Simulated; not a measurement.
# RbO8AuSe2, a composed functional: a self-consistent calculation at fixed positions

Program: an electronic-structure code (development build), plane waves with its own PAW datasets. The cell is a known structure type with other elements put in, at an estimated volume, with no exact symmetry. It was generated, and needn't be a real material.

## Input

Lengths are in Å, energies in eV and positions fractional. Keys for the starting density, mixing and convergence are left out.

```yaml
crystal:
  lattice:
    - [-0.001115, 5.31215792, -0.00906036]
    - [5.44970951, -2.65722981, 0.01374153]
    - [3.31564439, 0.01077123, -6.72097228]
  atoms:
    - { symbol: Rb, position: [0.495086, 0.996159, 0.501151] }
    - { symbol: O, position: [0.680575, 0.349853, 0.075124] }
    - { symbol: O, position: [0.321014, 0.650618, 0.923368] }
    - { symbol: Au, position: [0.001994, 0.998074, 0.000364] }
    - { symbol: O, position: [0.365457, 0.22617, 0.789349] }
    - { symbol: O, position: [0.133674, 0.765697, 0.213886] }
    - { symbol: O, position: [0.630219, 0.76296, 0.210191] }
    - { symbol: O, position: [0.870895, 0.245841, 0.790919] }
    - { symbol: Se, position: [0.700627, 0.398428, 0.835768] }
    - { symbol: Se, position: [0.30099, 0.607081, 0.156146] }
    - { symbol: O, position: [0.851037, 0.705296, 0.673472] }
    - { symbol: O, position: [0.145339, 0.292327, 0.328359] }
kpoints:
  mp_grid: { grid: [4, 4, 3], shift: [0.5, 0.0, 0.5] }
magnetization:
  spin_polarized: false
scf:
  occupations: { method: fermi_dirac }
  lower_state_search: "off"
hamiltonian:
  pseudopotentials: { kind: paw }
  xc: { exchange: rpw86, correlation: pbe }
basis:
  ecutwfc: 420
```

## Result

- Free energy: -32111.3110 eV per cell, -2675.9426 eV per atom (its zero depends on the PAW datasets)
- Energy extrapolated to zero smearing: -32111.3101 eV per cell
- Valence electrons: 108
- k-points at the start of the run: 24
- Spin: not polarised

Electrons near each atom are the smooth valence density's integral over a sphere (radii in Å: Rb 1.40, O 0.95, Au 1.40, Se 1.40). The spheres may overlap, only waves up to 11 Å⁻¹ are summed, and the values aren't ionic charges.

| Atom | Electrons |
|---|---|
| Rb 1 | 7.42 |
| O 2 | 5.67 |
| O 3 | 5.72 |
| Au 4 | 17.92 |
| O 5 | 5.71 |
| O 6 | 5.71 |
| O 7 | 5.71 |
| O 8 | 5.78 |
| Se 9 | 17.94 |
| Se 10 | 17.68 |
| O 11 | 5.82 |
| O 12 | 5.73 |

Long-wave Fourier components of the smooth valence density, as its integral over the cell times exp(-iG·r), in electrons:

| h k l | d, Å | Re | Im |
|---|---|---|---|
| 0 0 1 | 6.726 | 35.0 | 0.43 |
| 0 1 1 | 5.192 | 15.1 | -0.15 |
| 0 1 0 | 4.891 | -6.46 | 0.66 |
| 1 -1 0 | 4.672 | 1.19 | -0.78 |
| 1 0 0 | 4.665 | 2.76 | -0.43 |
| 1 0 1 | 4.285 | -13.9 | -0.34 |
| 1 -1 -1 | 4.275 | -15.0 | 0.31 |
| 0 1 2 | 3.613 | 45.8 | 0.60 |
| 1 -1 1 | 3.511 | 28.2 | -0.09 |
| 1 0 -1 | 3.499 | 28.7 | -0.34 |
| 0 0 2 | 3.363 | -8.72 | -0.28 |
| 0 1 -1 | 3.320 | -22.8 | 0.94 |
| 1 0 2 | 3.054 | -0.61 | -0.44 |
| 1 -1 -2 | 3.046 | -0.74 | 0.88 |

This state isn't known to be the ground state.
